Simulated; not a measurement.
# InAu2Tm, r2SCAN: a self-consistent calculation at fixed positions

Program: an electronic-structure code (development build), plane waves with its own PAW datasets. The cell is a known structure type with other elements put in, at an estimated volume. It was generated, and needn't be a real material.

## Input

Lengths are in Å, energies in eV and positions fractional. Keys for the starting density, mixing and convergence are left out.

```yaml
crystal:
  lattice:
    - [0.0, 3.430924, 3.430924]
    - [3.430924, 0.0, 3.430924]
    - [3.430924, 3.430924, 0.0]
  atoms:
    - { symbol: In, position: [0.0, 0.0, 0.0] }
    - { symbol: Au, position: [0.25, 0.25, 0.25] }
    - { symbol: Au, position: [0.75, 0.75, 0.75] }
    - { symbol: Tm, position: [0.5, 0.5, 0.5] }
kpoints:
  mp_grid: { grid: [5, 5, 5], shift: [0.0, 0.0, 0.0] }
magnetization:
  spin_polarized: false
scf:
  occupations: { method: fermi_dirac }
  lower_state_search: standard
hamiltonian:
  pseudopotentials: { kind: paw }
  xc: r2scan
basis:
  ecutwfc: 500
```

## Result

- Free energy: -44863.6773 eV per cell, -11215.9193 eV per atom (its zero depends on the PAW datasets)
- Energy extrapolated to zero smearing: -44863.5095 eV per cell
- Valence electrons: 74
- k-points at the start of the run: 63 (the crystal's symmetry wasn't imposed)
- Spin: not polarised

Electrons near each atom are the smooth valence density's integral over a sphere (radii in Å: In 1.40, Au 1.40, Tm 1.40). The spheres may overlap, only waves up to 11 Å⁻¹ are summed, and the values aren't ionic charges.

| Atom | Electrons |
|---|---|
| In 1 | 11.49 |
| Au 2 | 17.94 |
| Au 3 | 17.94 |
| Tm 4 | 20.97 |

Long-wave Fourier components of the smooth valence density, as its integral over the cell times exp(-iG·r), in electrons:

| h k l | d, Å | Re | Im |
|---|---|---|---|
| 0 0 1 | 3.962 | -8.80 | 0.00 |
| 0 1 0 | 3.962 | -8.80 | 0.00 |
| 1 0 0 | 3.962 | -8.80 | 0.00 |
| 1 1 1 | 3.962 | -8.80 | 0.00 |
| 0 1 1 | 3.431 | -0.80 | 0.00 |
| 1 0 1 | 3.431 | -0.80 | 0.00 |
| 1 1 0 | 3.431 | -0.80 | 0.00 |
| 0 1 -1 | 2.426 | 38.5 | 0.00 |
| 1 0 -1 | 2.426 | 38.5 | 0.00 |
| 1 1 2 | 2.426 | 38.5 | 0.00 |
| 1 2 1 | 2.426 | 38.5 | 0.00 |
| 1 -1 0 | 2.426 | 38.5 | 0.00 |
| 2 1 1 | 2.426 | 38.5 | 0.00 |
| 0 1 2 | 2.069 | -7.05 | 0.00 |

This state isn't known to be the ground state.
